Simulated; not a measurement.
# EuGeS4Li2, PBE: a self-consistent calculation at fixed positions

Program: an electronic-structure code (development build), plane waves with its own PAW datasets. The cell is strained, with displaced atoms. It was generated, and needn't be a real material.

## Input

Lengths are in Å, energies in eV and positions fractional. Keys for the starting density, mixing and convergence are left out.

```yaml
crystal:
  lattice:
    - [-3.181465, 3.264571, 3.79588]
    - [3.177208, -3.197732, 3.73542]
    - [3.162366, 3.178633, -3.73904]
  atoms:
    - { symbol: Eu, position: [0.998639, 0.994757, 0.000369] }
    - { symbol: Ge, position: [0.495254, 0.5175, 0.996619] }
    - { symbol: S, position: [0.457676, 0.458906, 0.597487] }
    - { symbol: S, position: [0.550028, 0.135943, 0.007408] }
    - { symbol: S, position: [0.855956, 0.855551, 0.384874] }
    - { symbol: S, position: [0.134557, 0.531717, 0.989285] }
    - { symbol: Li, position: [0.741794, 0.242262, 0.493719] }
    - { symbol: Li, position: [0.238923, 0.732321, 0.489456] }
kpoints:
  mp_grid: { grid: [4, 4, 4], shift: [0.5, 0.0, 0.5] }
magnetization:
  spin_polarized: false
scf:
  occupations: { method: fermi_dirac }
  lower_state_search: "off"
hamiltonian:
  pseudopotentials: { kind: paw }
  xc: pbe
basis:
  ecutwfc: 420
```

## Result

- Free energy: -17081.6126 eV per cell, -2135.2016 eV per atom (its zero depends on the PAW datasets)
- Energy extrapolated to zero smearing: -17081.1423 eV per cell
- Valence electrons: 61
- k-points at the start of the run: 32
- Spin: not polarised

Electrons near each atom are the smooth valence density's integral over a sphere (radii in Å: Eu 1.40, Ge 1.40, S 1.32, Li 1.40). The spheres may overlap, only waves up to 11 Å⁻¹ are summed, and the values aren't ionic charges.

| Atom | Electrons |
|---|---|
| Eu 1 | 14.72 |
| Ge 2 | 13.64 |
| S 3 | 5.52 |
| S 4 | 5.38 |
| S 5 | 5.52 |
| S 6 | 5.50 |
| Li 7 | 3.03 |
| Li 8 | 2.94 |

Long-wave Fourier components of the smooth valence density, as its integral over the cell times exp(-iG·r), in electrons:

| h k l | d, Å | Re | Im |
|---|---|---|---|
| 1 0 0 | 4.939 | -1.38 | 0.17 |
| 0 1 -1 | 4.853 | -1.11 | 2.54 |
| 1 0 -1 | 4.852 | -1.70 | 0.34 |
| 0 1 0 | 4.847 | -1.65 | 1.57 |
| 1 -1 0 | 4.532 | 21.0 | 1.76 |
| 0 0 1 | 4.505 | 21.4 | -0.32 |
| 1 1 -1 | 3.765 | 11.5 | -0.90 |
| 1 -1 1 | 3.221 | 14.1 | 1.38 |
| 1 -1 -1 | 3.170 | 14.5 | 1.18 |
| 2 0 -1 | 2.915 | 22.0 | -7.73 |
| 1 1 0 | 2.906 | 21.8 | 8.43 |
| 0 2 -1 | 2.877 | 21.9 | -9.27 |
| 1 1 -2 | 2.873 | 22.0 | 7.22 |
| 2 -1 0 | 2.704 | 1.18 | 2.23 |

This state isn't known to be the ground state.
